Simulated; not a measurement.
# Co4Sb4Fe4, a composed functional: a self-consistent calculation at fixed positions

Program: an electronic-structure code (development build), plane waves with its own PAW datasets. The cell is a known structure type with other elements put in, then strained and with its atoms displaced. It was generated, and needn't be a real material.

## Input

Lengths are in Å, energies in eV and positions fractional. Keys for the starting density, mixing and convergence are left out.

```yaml
crystal:
  lattice:
    - [6.33025, 0.017044, -0.024979]
    - [0.017044, 6.342206, -0.006623]
    - [-0.024979, -0.006623, 6.288411]
  atoms:
    - { symbol: Co, position: [0.005624, 0.003872, 0.00094] }
    - { symbol: Co, position: [0.487562, 0.055934, 0.497305] }
    - { symbol: Co, position: [0.512197, 0.51106, 0.023209] }
    - { symbol: Co, position: [0.003794, 0.489953, 0.494377] }
    - { symbol: Sb, position: [0.398013, 0.364462, 0.409109] }
    - { symbol: Sb, position: [0.13843, 0.647384, 0.89188] }
    - { symbol: Sb, position: [0.856323, 0.130555, 0.635786] }
    - { symbol: Sb, position: [0.623282, 0.84851, 0.117442] }
    - { symbol: Fe, position: [0.596245, 0.616923, 0.632534] }
    - { symbol: Fe, position: [0.897837, 0.379363, 0.117935] }
    - { symbol: Fe, position: [0.122726, 0.878401, 0.37169] }
    - { symbol: Fe, position: [0.394389, 0.127081, 0.906699] }
kpoints:
  mp_grid: { grid: [3, 3, 3], shift: [0.5, 0.0, 0.5] }
magnetization:
  spin_polarized: false
scf:
  occupations: { method: fermi_dirac }
  lower_state_search: "off"
hamiltonian:
  pseudopotentials: { kind: paw }
  xc: { exchange: r2scan, correlation: pbe }
basis:
  ecutwfc: 500
```

## Result

- Free energy: -64439.1598 eV per cell, -5369.9300 eV per atom (its zero depends on the PAW datasets)
- Energy extrapolated to zero smearing: -64438.6485 eV per cell
- Valence electrons: 192
- k-points at the start of the run: 14
- Spin: not polarised

Electrons near each atom are the smooth valence density's integral over a sphere (radii in Å: Co 1.39, Sb 1.40, Fe 1.40). The spheres may overlap, only waves up to 11 Å⁻¹ are summed, and the values aren't ionic charges.

| Atom | Electrons |
|---|---|
| Co 1 | 16.57 |
| Co 2 | 16.90 |
| Co 3 | 16.68 |
| Co 4 | 16.38 |
| Sb 5 | 13.41 |
| Sb 6 | 13.05 |
| Sb 7 | 13.05 |
| Sb 8 | 13.09 |
| Fe 9 | 15.18 |
| Fe 10 | 15.16 |
| Fe 11 | 15.06 |
| Fe 12 | 15.15 |

Long-wave Fourier components of the smooth valence density, as its integral over the cell times exp(-iG·r), in electrons:

| h k l | d, Å | Re | Im |
|---|---|---|---|
| 0 1 0 | 6.342 | -1.58 | -4.67 |
| 1 0 0 | 6.330 | -4.57 | -1.51 |
| 0 0 1 | 6.288 | 3.11 | -2.53 |
| 1 1 0 | 4.492 | 4.92 | -2.86 |
| 1 0 -1 | 4.479 | 4.69 | 7.68 |
| 0 1 -1 | 4.470 | 1.09 | 5.12 |
| 1 -1 0 | 4.468 | 0.23 | -9.21 |
| 0 1 1 | 4.461 | 3.77 | 6.88 |
| 1 0 1 | 4.444 | 0.96 | -4.78 |
| 1 1 -1 | 3.668 | 21.7 | -10.0 |
| 1 -1 -1 | 3.650 | 24.4 | 3.68 |
| 1 1 1 | 3.643 | 15.4 | -6.43 |
| 1 -1 1 | 3.635 | 16.3 | 5.91 |
| 0 2 0 | 3.171 | 43.4 | -9.49 |

This state isn't known to be the ground state.
